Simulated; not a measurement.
# VNi2, HSE06: a self-consistent calculation at fixed positions

Program: an electronic-structure code (development build), plane waves with its own PAW datasets. The cell is strained, with displaced atoms. It was generated, and needn't be a real material.

## Input

Lengths are in Å, energies in eV and positions fractional. Keys for the starting density, mixing and convergence are left out.

```yaml
crystal:
  lattice:
    - [0.015466, -0.014104, 3.620273]
    - [2.603418, -0.002025, 0.011151]
    - [1.290953, 3.867131, -1.819744]
  atoms:
    - { symbol: V, position: [0.043113, 0.027427, 0.026985], spin: 2.0 }
    - { symbol: Ni, position: [0.340614, 0.686355, 0.669348], spin: 2.0 }
    - { symbol: Ni, position: [0.668179, 0.344691, 0.334652], spin: 2.0 }
kpoints:
  mp_grid: { grid: [6, 7, 5], shift: [0, 0, 0] }
magnetization:
  spin_polarized: true
scf:
  occupations: { method: fermi_dirac }
hamiltonian:
  pseudopotentials: { kind: paw }
  xc: hse06
basis:
  ecutwfc: 420
```

## Result

- Free energy: -14586.4754 eV per cell, -4862.1585 eV per atom (its zero depends on the PAW datasets)
- Energy extrapolated to zero smearing: -14586.4579 eV per cell
- Valence electrons: 49
- k-points at the start of the run: 106
- Spin: collinear
- Total spin moment of the cell: about 1.9 μB

Electrons near each atom are the smooth valence density's integral over a sphere (radii in Å: V 1.40, Ni 1.38). The spheres may overlap, only waves up to 11 Å⁻¹ are summed, and the values aren't ionic charges. The spin moments are the program's own, from other spheres that don't overlap.

| Atom | Electrons | Spin moment, μB |
|---|---|---|
| V 1 | 12.34 | 0.82 |
| Ni 2 | 17.90 | 0.55 |
| Ni 3 | 17.97 | 0.53 |

Long-wave Fourier components of the smooth valence density, as the integral over the cell of the density times exp(-iG·r), in electrons:

| h k l | d, Å | Re | Im |
|---|---|---|---|
| 0 0 1 | 3.861 | -5.40 | -1.47 |
| 1 0 -1 | 3.288 | -5.12 | -0.69 |
| 1 0 0 | 3.268 | -6.19 | -1.97 |
| 0 1 0 | 2.468 | -4.78 | -0.05 |
| 0 1 1 | 2.466 | -6.25 | -0.93 |
| 1 1 0 | 2.122 | 27.2 | -5.29 |
| 1 0 -2 | 2.106 | 27.7 | 0.35 |
| 1 -1 -1 | 2.105 | 27.7 | 2.23 |
| 1 0 1 | 2.090 | 27.0 | -3.39 |
| 0 0 2 | 1.931 | -5.19 | -1.56 |
| 1 1 -1 | 1.864 | -5.52 | -0.20 |
| 1 1 1 | 1.855 | -4.70 | -1.72 |
| 1 -1 -2 | 1.851 | -4.51 | 0.32 |
| 1 -1 0 | 1.846 | -4.84 | -1.19 |

This state isn't known to be the ground state.
